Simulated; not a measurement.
# F6NiTl2, a composed functional: a self-consistent calculation at fixed positions

Program: an electronic-structure code (development build), plane waves with its own PAW datasets. The cell is a known structure type with other elements put in, at an estimated volume. It was generated, and needn't be a real material.

## Input

Lengths are in Å, energies in eV and positions fractional. Keys for the starting density, mixing and convergence are left out.

```yaml
crystal:
  lattice:
    - [0.0, 3.99355, 3.99355]
    - [3.99355, 0.0, 3.99355]
    - [3.99355, 3.99355, 0.0]
  atoms:
    - { symbol: F, position: [0.798, 0.202, 0.202] }
    - { symbol: F, position: [0.202, 0.798, 0.202] }
    - { symbol: F, position: [0.202, 0.798, 0.798] }
    - { symbol: F, position: [0.798, 0.202, 0.798] }
    - { symbol: F, position: [0.202, 0.202, 0.798] }
    - { symbol: F, position: [0.798, 0.798, 0.202] }
    - { symbol: Ni, position: [0.0, 0.0, 0.0] }
    - { symbol: Tl, position: [0.25, 0.25, 0.25] }
    - { symbol: Tl, position: [0.75, 0.75, 0.75] }
kpoints:
  mp_grid: { grid: [2, 2, 2], shift: [0, 0, 0] }
magnetization:
  spin_polarized: false
scf:
  occupations: { method: fermi_dirac }
hamiltonian:
  pseudopotentials: { kind: paw }
  xc:
    exchange: pbe
    correlation: pbe
    exx: { coeff: 0.435, omega: 0.292 }
basis:
  ecutwfc: 420
```

## Result

The hybrid ran on the mesh above. Its free energy and density were then corrected to a 4×4×4 mesh, by adding the change that a PBE run showed between the two meshes.

- Free energy: -33581.5882 eV per cell, -3731.2876 eV per atom (its zero depends on the PAW datasets)
- Valence electrons: 86
- k-points at the start of the run: 3
- Spin: not polarised

Electrons near each atom are the smooth valence density's integral over a sphere (radii in Å: F 0.96, Ni 1.38, Tl 1.40). The spheres may overlap, only waves up to 11 Å⁻¹ are summed, and the values aren't ionic charges.

| Atom | Electrons |
|---|---|
| F 1 | 6.91 |
| F 2 | 6.91 |
| F 3 | 6.91 |
| F 4 | 6.91 |
| F 5 | 6.91 |
| F 6 | 6.91 |
| Ni 7 | 23.80 |
| Tl 8 | 11.14 |
| Tl 9 | 11.14 |

Long-wave Fourier components of the smooth valence density, as its integral over the cell times exp(-iG·r), in electrons:

| h k l | d, Å | Re | Im |
|---|---|---|---|
| 0 0 1 | 4.611 | 26.7 | 0.00 |
| 0 1 0 | 4.611 | 26.7 | 0.00 |
| 1 0 0 | 4.611 | 26.7 | 0.00 |
| 1 1 1 | 4.611 | 26.7 | 0.00 |
| 0 1 1 | 3.994 | 11.5 | 0.00 |
| 1 0 1 | 3.994 | 11.5 | 0.00 |
| 1 1 0 | 3.994 | 11.5 | 0.00 |
| 0 1 -1 | 2.824 | 18.9 | 0.00 |
| 1 0 -1 | 2.824 | 18.9 | 0.00 |
| 1 1 2 | 2.824 | 18.9 | 0.00 |
| 1 2 1 | 2.824 | 18.9 | 0.00 |
| 1 -1 0 | 2.824 | 18.9 | 0.00 |
| 2 1 1 | 2.824 | 18.9 | 0.00 |
| 0 1 2 | 2.408 | 9.86 | 0.00 |

This state isn't known to be the ground state.
